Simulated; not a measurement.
# Pb6Tb2, PBE: a self-consistent calculation at fixed positions

Program: an electronic-structure code (development build), plane waves with its own PAW datasets. The cell is strained, with displaced atoms. It was generated, and needn't be a real material.

## Input

Lengths are in Å, energies in eV and positions fractional. Keys for the starting density, mixing and convergence are left out.

```yaml
crystal:
  lattice:
    - [5.063958, 0.080373, -4.694683]
    - [-0.097489, 5.010282, -0.177862]
    - [4.892237, -0.27535, 4.522962]
  atoms:
    - { symbol: Pb, position: [0.277609, 0.542096, 0.766899] }
    - { symbol: Pb, position: [0.771518, 0.505707, 0.211229] }
    - { symbol: Pb, position: [0.986285, 0.961051, 0.547318] }
    - { symbol: Pb, position: [0.522217, 0.027644, 0.050494] }
    - { symbol: Pb, position: [0.263543, 0.445905, 0.216533] }
    - { symbol: Pb, position: [0.779841, 0.555066, 0.759125] }
    - { symbol: Tb, position: [0.977268, 0.021892, 0.978181] }
    - { symbol: Tb, position: [0.5795, 0.93395, 0.535661] }
kpoints:
  mp_grid: { grid: [3, 4, 3], shift: [0.5, 0.5, 0.5] }
magnetization:
  spin_polarized: false
scf:
  occupations: { method: fermi_dirac, width: 0.0129 }
  lower_state_search: "off"
hamiltonian:
  pseudopotentials: { kind: paw }
  xc: pbe
basis:
  ecutwfc: 420
```

## Result

- Free energy: -91315.2278 eV per cell, -11414.4035 eV per atom (its zero depends on the PAW datasets)
- Energy extrapolated to zero smearing: -91315.2139 eV per cell
- Valence electrons: 122
- k-points at the start of the run: 18
- Spin: not polarised

Electrons near each atom are the smooth valence density's integral over a sphere (radii in Å: Pb 1.40, Tb 1.40). The spheres may overlap, only waves up to 11 Å⁻¹ are summed, and the values aren't ionic charges.

| Atom | Electrons |
|---|---|
| Pb 1 | 12.05 |
| Pb 2 | 12.13 |
| Pb 3 | 12.18 |
| Pb 4 | 12.14 |
| Pb 5 | 12.06 |
| Pb 6 | 12.20 |
| Tb 7 | 16.98 |
| Tb 8 | 16.96 |

Long-wave Fourier components of the smooth valence density, as its integral over the cell times exp(-iG·r), in electrons:

| h k l | d, Å | Re | Im |
|---|---|---|---|
| 1 0 0 | 6.883 | 2.77 | 13.2 |
| 0 0 1 | 6.627 | 7.58 | 6.36 |
| 0 1 0 | 4.997 | 8.82 | 8.19 |
| 1 0 1 | 4.973 | 5.89 | 0.59 |
| 1 0 -1 | 4.597 | 9.54 | -9.55 |
| 0 1 -1 | 4.156 | 6.54 | -16.2 |
| 1 1 0 | 4.098 | -4.93 | 7.64 |
| 1 -1 0 | 3.991 | 8.49 | 12.5 |
| 0 1 1 | 3.842 | -14.6 | -6.73 |
| 1 -1 1 | 3.599 | 0.78 | -2.33 |
| 1 1 -1 | 3.517 | 9.76 | -7.77 |
| 1 1 1 | 3.454 | 8.29 | 5.63 |
| 2 0 0 | 3.442 | 3.09 | 1.71 |
| 0 0 2 | 3.313 | 5.54 | -16.0 |

This state isn't known to be the ground state.
